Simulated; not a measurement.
# SnH4, r2SCAN: a self-consistent calculation at fixed positions

Program: an electronic-structure code (development build), plane waves with its own PAW datasets. The system is an isolated atom, molecule or cluster in a periodic box.

## Input

Lengths are in Å, energies in eV and positions fractional. Keys for the starting density, mixing and convergence are left out.

```yaml
crystal:
  lattice:
    - [14.005218, 0.0, 0.0]
    - [0.0, 14.12944, 0.0]
    - [0.0, 0.0, 14.061504]
  atoms:
    - { symbol: Sn, position: [0.516044863, 0.510059988, 0.473997985] }
    - { symbol: H, position: [0.4093337, 0.506669401, 0.40769519] }
    - { symbol: H, position: [0.5906663, 0.594265056, 0.430974626] }
    - { symbol: H, position: [0.577335434, 0.405734944, 0.465853112] }
    - { symbol: H, position: [0.49034906, 0.527273265, 0.59230481] }
kpoints:
  mp_grid: { grid: [1, 1, 1], shift: [0.0, 0.0, 0.0] }
magnetization:
  spin_polarized: false
scf:
  occupations: { method: fermi_dirac, width: 0.0149 }
  lower_state_search: "off"
hamiltonian:
  pseudopotentials: { kind: paw }
  xc: r2scan
basis:
  ecutwfc: 500
```

## Result

- Free energy: -6101.0145 eV per cell, -1220.2029 eV per atom (its zero depends on the PAW datasets)
- Energy extrapolated to zero smearing: -6101.0145 eV per cell
- Valence electrons: 18
- k-points at the start of the run: 1
- Spin: not polarised

Electrons near each atom are the smooth valence density's integral over a sphere (radii in Å: Sn 1.40, H 0.66). The spheres may overlap, only waves up to 11 Å⁻¹ are summed, and the values aren't ionic charges.

| Atom | Electrons |
|---|---|
| Sn 1 | 12.56 |
| H 2 | 0.64 |
| H 3 | 0.67 |
| H 4 | 0.66 |
| H 5 | 0.66 |

Long-wave Fourier components of the smooth valence density, as its integral over the cell times exp(-iG·r), in electrons:

| h k l | d, Å | Re | Im |
|---|---|---|---|
| 0 1 0 | 14.129 | -17.1 | 1.06 |
| 0 0 1 | 14.062 | -16.9 | -2.83 |
| 1 0 0 | 14.005 | -17.0 | 1.77 |
| 0 1 1 | 9.967 | 16.2 | 1.70 |
| 0 1 -1 | 9.967 | 15.9 | -3.59 |
| 1 1 0 | 9.947 | 16.1 | -2.53 |
| 1 -1 0 | 9.947 | 16.3 | -0.54 |
| 1 0 1 | 9.923 | 16.2 | 0.82 |
| 1 0 -1 | 9.923 | 15.7 | -4.30 |
| 1 1 1 | 8.120 | -15.5 | 0.10 |
| 1 1 -1 | 8.120 | -14.8 | 4.75 |
| 1 -1 1 | 8.120 | -15.4 | -1.84 |
| 1 -1 -1 | 8.120 | -15.2 | 3.12 |
| 0 2 0 | 7.065 | 14.8 | -1.95 |

This state isn't known to be the ground state.
